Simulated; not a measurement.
# Mn8Sn3, PBE: a self-consistent calculation at fixed positions

Program: an electronic-structure code (development build), plane waves with its own PAW datasets. The cell is a crystal's, with a point defect. It was generated, and needn't be a real material.

## Input

Lengths are in Å, energies in eV and positions fractional. Keys for the starting density, mixing and convergence are left out.

```yaml
crystal:
  lattice:
    - [-3.111504, -0.067051, 3.013592]
    - [3.073516, -6.365469, 3.109707]
    - [3.192001, 6.349851, 2.959986]
  atoms:
    - { symbol: Mn, position: [0.987675, 0.010876, 0.02551] }
    - { symbol: Mn, position: [0.007073, 0.495683, 0.481238] }
    - { symbol: Mn, position: [0.506849, 0.004636, 0.486564] }
    - { symbol: Mn, position: [0.528365, 0.537836, 0.002607] }
    - { symbol: Sn, position: [0.965214, 0.07914, 0.345711] }
    - { symbol: Sn, position: [0.001241, 0.664079, 0.901114] }
    - { symbol: Sn, position: [0.465082, 0.124905, 0.850113] }
    - { symbol: Mn, position: [0.984158, 0.27562, 0.732722] }
    - { symbol: Mn, position: [0.016285, 0.742877, 0.268098] }
    - { symbol: Mn, position: [0.508955, 0.239023, 0.261304] }
    - { symbol: Mn, position: [0.481349, 0.763419, 0.745162] }
kpoints:
  mp_grid: { grid: [4, 3, 3], shift: [0.5, 0.5, 0.5] }
magnetization:
  spin_polarized: false
scf:
  occupations: { method: fermi_dirac, width: 0.0741 }
  lower_state_search: "off"
hamiltonian:
  pseudopotentials: { kind: paw }
  xc: pbe
basis:
  ecutwfc: 420
```

## Result

- Free energy: -49242.3026 eV per cell, -4476.5730 eV per atom (its zero depends on the PAW datasets)
- Energy extrapolated to zero smearing: -49241.8499 eV per cell
- Valence electrons: 162
- k-points at the start of the run: 18
- Spin: not polarised

Electrons near each atom are the smooth valence density's integral over a sphere (radii in Å: Mn 1.40, Sn 1.40). The spheres may overlap, only waves up to 11 Å⁻¹ are summed, and the values aren't ionic charges.

| Atom | Electrons |
|---|---|
| Mn 1 | 14.42 |
| Mn 2 | 13.86 |
| Mn 3 | 14.25 |
| Mn 4 | 14.09 |
| Sn 5 | 12.75 |
| Sn 6 | 12.55 |
| Sn 7 | 12.39 |
| Mn 8 | 14.09 |
| Mn 9 | 14.14 |
| Mn 10 | 14.10 |
| Mn 11 | 14.09 |

Long-wave Fourier components of the smooth valence density, as its integral over the cell times exp(-iG·r), in electrons:

| h k l | d, Å | Re | Im |
|---|---|---|---|
| 0 1 0 | 7.204 | 13.1 | -2.37 |
| 0 0 1 | 7.176 | 5.93 | 1.84 |
| 0 1 -1 | 6.355 | -1.43 | 18.6 |
| 0 1 1 | 4.359 | -8.68 | 1.65 |
| 1 0 0 | 4.328 | 10.6 | 2.30 |
| 0 2 -1 | 3.817 | -1.84 | -4.33 |
| 0 1 -2 | 3.804 | -6.47 | 1.67 |
| 1 0 -1 | 3.780 | -7.64 | 12.3 |
| 1 -1 0 | 3.725 | -11.4 | -6.99 |
| 1 1 0 | 3.695 | -4.41 | 7.16 |
| 1 0 1 | 3.637 | -0.86 | -11.1 |
| 1 1 -1 | 3.629 | -3.88 | 22.1 |
| 0 2 0 | 3.602 | 0.25 | -29.4 |
| 0 0 2 | 3.588 | -3.62 | 28.1 |

This state isn't known to be the ground state.
